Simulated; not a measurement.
# PdHf2, PBE: a self-consistent calculation at fixed positions

Program: an electronic-structure code (development build), plane waves with its own PAW datasets. The cell matches entry 1522586 of the Crystallography Open Database, at 1.023 times its volume per atom.

## Input

Lengths are in Å, energies in eV and positions fractional. Keys for the starting density, mixing and convergence are left out.

```yaml
crystal:
  lattice:
    - [0.0, 3.275319, 0.0]
    - [3.275319, 0.0, 0.0]
    - [1.637659, 1.637659, -5.57187]
  atoms:
    - { symbol: Pd, position: [0.0, 0.0, 0.0] }
    - { symbol: Hf, position: [0.33, 0.33, 0.34] }
    - { symbol: Hf, position: [0.67, 0.67, 0.66] }
kpoints:
  mp_grid: { grid: [6, 6, 3], shift: [0.0, 0.0, 0.0] }
magnetization:
  spin_polarized: false
scf:
  occupations: { method: fermi_dirac }
  lower_state_search: "off"
hamiltonian:
  pseudopotentials: { kind: paw }
  xc: pbe
basis:
  ecutwfc: 420
```

## Result

- Free energy: -38416.8263 eV per cell, -12805.6088 eV per atom (its zero depends on the PAW datasets)
- Energy extrapolated to zero smearing: -38416.7936 eV per cell
- Valence electrons: 70
- k-points at the start of the run: 34
- Spin: not polarised

Electrons near each atom are the smooth valence density's integral over a sphere (radii in Å: Pd 1.40, Hf 1.40). The spheres may overlap, only waves up to 11 Å⁻¹ are summed, and the values aren't ionic charges.

| Atom | Electrons |
|---|---|
| Pd 1 | 17.26 |
| Hf 2 | 24.04 |
| Hf 3 | 24.04 |

Long-wave Fourier components of the smooth valence density, as its integral over the cell times exp(-iG·r), in electrons:

| h k l | d, Å | Re | Im |
|---|---|---|---|
| 0 0 1 | 5.572 | -8.70 | 0.00 |
| 0 1 0 | 3.142 | -5.12 | 0.00 |
| 1 0 0 | 3.142 | -5.12 | 0.00 |
| 0 1 1 | 3.142 | -5.12 | 0.00 |
| 1 0 1 | 3.142 | -5.12 | 0.00 |
| 0 0 2 | 2.786 | -2.98 | 0.00 |
| 0 1 2 | 2.457 | 39.4 | 0.00 |
| 0 1 -1 | 2.457 | 39.4 | 0.00 |
| 1 0 2 | 2.457 | 39.4 | 0.00 |
| 1 0 -1 | 2.457 | 39.4 | 0.00 |
| 1 1 1 | 2.316 | 37.2 | 0.00 |
| 1 -1 0 | 2.316 | 37.2 | 0.00 |
| 1 1 0 | 2.139 | -5.82 | 0.00 |
| 1 1 2 | 2.139 | -5.82 | 0.00 |

This state isn't known to be the ground state.
